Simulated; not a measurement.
# Lu2Ga2Ag, PBEsol: a self-consistent calculation at fixed positions

Program: an electronic-structure code (development build), plane waves with its own PAW datasets. The cell is a known structure type with other elements put in, then strained and with its atoms displaced. It was generated, and needn't be a real material.

## Input

Lengths are in Å, energies in eV and positions fractional. Keys for the starting density, mixing and convergence are left out.

```yaml
crystal:
  lattice:
    - [0.032393, -0.04879, 4.129569]
    - [4.28866, -2.977866, 2.133375]
    - [4.310299, 3.058179, -2.065238]
  atoms:
    - { symbol: Lu, position: [0.461833, 0.724386, 0.695944] }
    - { symbol: Lu, position: [0.535994, 0.288236, 0.29199] }
    - { symbol: Ga, position: [0.783994, 0.70629, 0.287155] }
    - { symbol: Ga, position: [0.223594, 0.313212, 0.708375] }
    - { symbol: Ag, position: [0.998001, 0.996842, 0.994284] }
kpoints:
  mp_grid: { grid: [5, 4, 4], shift: [0.5, 0.0, 0.5] }
magnetization:
  spin_polarized: false
scf:
  occupations: { method: methfessel_paxton, width: 0.1314 }
  lower_state_search: "off"
hamiltonian:
  pseudopotentials: { kind: paw }
  xc: pbesol
basis:
  ecutwfc: 420
```

## Result

- Free energy: -44233.6982 eV per cell, -8846.7396 eV per atom (its zero depends on the PAW datasets)
- Energy extrapolated to zero smearing: -44233.6977 eV per cell
- Valence electrons: 95
- k-points at the start of the run: 40
- Spin: not polarised

Electrons near each atom are the smooth valence density's integral over a sphere (radii in Å: Lu 1.40, Ga 1.40, Ag 1.40). The spheres may overlap, only waves up to 11 Å⁻¹ are summed, and the values aren't ionic charges.

| Atom | Electrons |
|---|---|
| Lu 1 | 22.83 |
| Lu 2 | 22.83 |
| Ga 3 | 12.24 |
| Ga 4 | 12.23 |
| Ag 5 | 18.13 |

Long-wave Fourier components of the smooth valence density, as its integral over the cell times exp(-iG·r), in electrons:

| h k l | d, Å | Re | Im |
|---|---|---|---|
| 0 0 1 | 4.956 | -1.93 | 0.03 |
| 0 1 0 | 4.870 | 0.31 | 1.11 |
| 0 1 1 | 4.298 | 1.09 | -0.09 |
| 1 1 0 | 3.745 | 10.6 | 1.66 |
| 1 0 -1 | 3.698 | -3.19 | 0.35 |
| 1 1 -1 | 3.436 | -15.2 | 1.79 |
| 1 0 0 | 3.361 | -18.2 | -0.16 |
| 0 1 -1 | 2.993 | 31.3 | -1.69 |
| 1 2 0 | 2.688 | 45.0 | -2.42 |
| 1 0 -2 | 2.681 | 46.3 | -3.00 |
| 1 1 1 | 2.679 | 36.9 | 0.78 |
| 1 -1 -1 | 2.618 | 46.2 | -0.12 |
| 0 1 2 | 2.604 | 31.1 | 1.93 |
| 0 2 1 | 2.566 | 24.3 | 0.73 |

This state isn't known to be the ground state.
